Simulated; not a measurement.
# Os4Se8Sm4, PBE: a self-consistent calculation at fixed positions

Program: an electronic-structure code (development build), plane waves with its own PAW datasets. The cell is a known structure type with other elements put in, then strained and with its atoms displaced. It was generated, and needn't be a real material.

## Input

Lengths are in Å, energies in eV and positions fractional. Keys for the starting density, mixing and convergence are left out.

```yaml
crystal:
  lattice:
    - [6.630928, 0.087733, -0.015101]
    - [0.096355, 7.541021, 0.048001]
    - [-1.030852, 0.031865, 6.998718]
  atoms:
    - { symbol: Os, position: [0.414904, 0.150227, 0.432387] }
    - { symbol: Os, position: [0.583731, 0.658745, 0.058173] }
    - { symbol: Os, position: [0.59077, 0.848461, 0.556857] }
    - { symbol: Os, position: [0.405715, 0.337956, 0.932112] }
    - { symbol: Se, position: [0.405106, 0.614019, 0.72964] }
    - { symbol: Se, position: [0.591926, 0.114648, 0.787024] }
    - { symbol: Se, position: [0.594114, 0.381765, 0.282182] }
    - { symbol: Se, position: [0.400268, 0.878702, 0.217962] }
    - { symbol: Se, position: [0.080768, 0.224946, 0.502212] }
    - { symbol: Se, position: [0.917917, 0.727077, 0.000481] }
    - { symbol: Se, position: [0.929788, 0.768708, 0.504755] }
    - { symbol: Se, position: [0.077818, 0.273111, 0.998167] }
    - { symbol: Sm, position: [0.810658, 0.045903, 0.195408] }
    - { symbol: Sm, position: [0.191311, 0.555229, 0.31089] }
    - { symbol: Sm, position: [0.193945, 0.957503, 0.813904] }
    - { symbol: Sm, position: [0.802539, 0.441861, 0.690549] }
kpoints:
  mp_grid: { grid: [3, 3, 3], shift: [0.5, 0.5, 0.0] }
magnetization:
  spin_polarized: false
scf:
  occupations: { method: fermi_dirac }
  lower_state_search: "off"
hamiltonian:
  pseudopotentials: { kind: paw }
  xc: pbe
basis:
  ecutwfc: 420
```

## Result

- Free energy: -122260.8938 eV per cell, -7641.3059 eV per atom (its zero depends on the PAW datasets)
- Energy extrapolated to zero smearing: -122259.2907 eV per cell
- Valence electrons: 256
- k-points at the start of the run: 14
- Spin: not polarised

Electrons near each atom are the smooth valence density's integral over a sphere (radii in Å: Os 1.40, Se 1.40, Sm 1.40). The spheres may overlap, only waves up to 11 Å⁻¹ are summed, and the values aren't ionic charges.

| Atom | Electrons |
|---|---|
| Os 1 | 14.89 |
| Os 2 | 14.90 |
| Os 3 | 14.85 |
| Os 4 | 14.91 |
| Se 5 | 15.26 |
| Se 6 | 15.29 |
| Se 7 | 15.22 |
| Se 8 | 15.31 |
| Se 9 | 15.25 |
| Se 10 | 15.26 |
| Se 11 | 15.25 |
| Se 12 | 15.29 |
| Sm 13 | 13.71 |
| Sm 14 | 13.72 |
| Sm 15 | 13.73 |
| Sm 16 | 13.72 |

Long-wave Fourier components of the smooth valence density, as its integral over the cell times exp(-iG·r), in electrons:

| h k l | d, Å | Re | Im |
|---|---|---|---|
| 0 1 0 | 7.539 | 1.69 | -0.38 |
| 0 0 1 | 6.996 | 1.30 | 0.52 |
| 1 0 0 | 6.556 | -25.2 | -1.49 |
| 1 0 -1 | 5.182 | -1.32 | -0.77 |
| 0 1 1 | 5.161 | -7.32 | -0.56 |
| 0 1 -1 | 5.095 | -11.7 | 1.33 |
| 1 1 0 | 5.016 | -13.4 | 0.02 |
| 1 -1 0 | 4.881 | 12.5 | -0.48 |
| 1 0 1 | 4.465 | -1.17 | -1.15 |
| 1 1 -1 | 4.295 | 1.54 | -0.47 |
| 1 -1 -1 | 4.246 | 4.30 | -0.38 |
| 1 1 1 | 3.888 | 21.9 | -2.12 |
| 1 -1 1 | 3.797 | 23.3 | 2.96 |
| 0 2 0 | 3.769 | -25.6 | -1.12 |

This state isn't known to be the ground state.
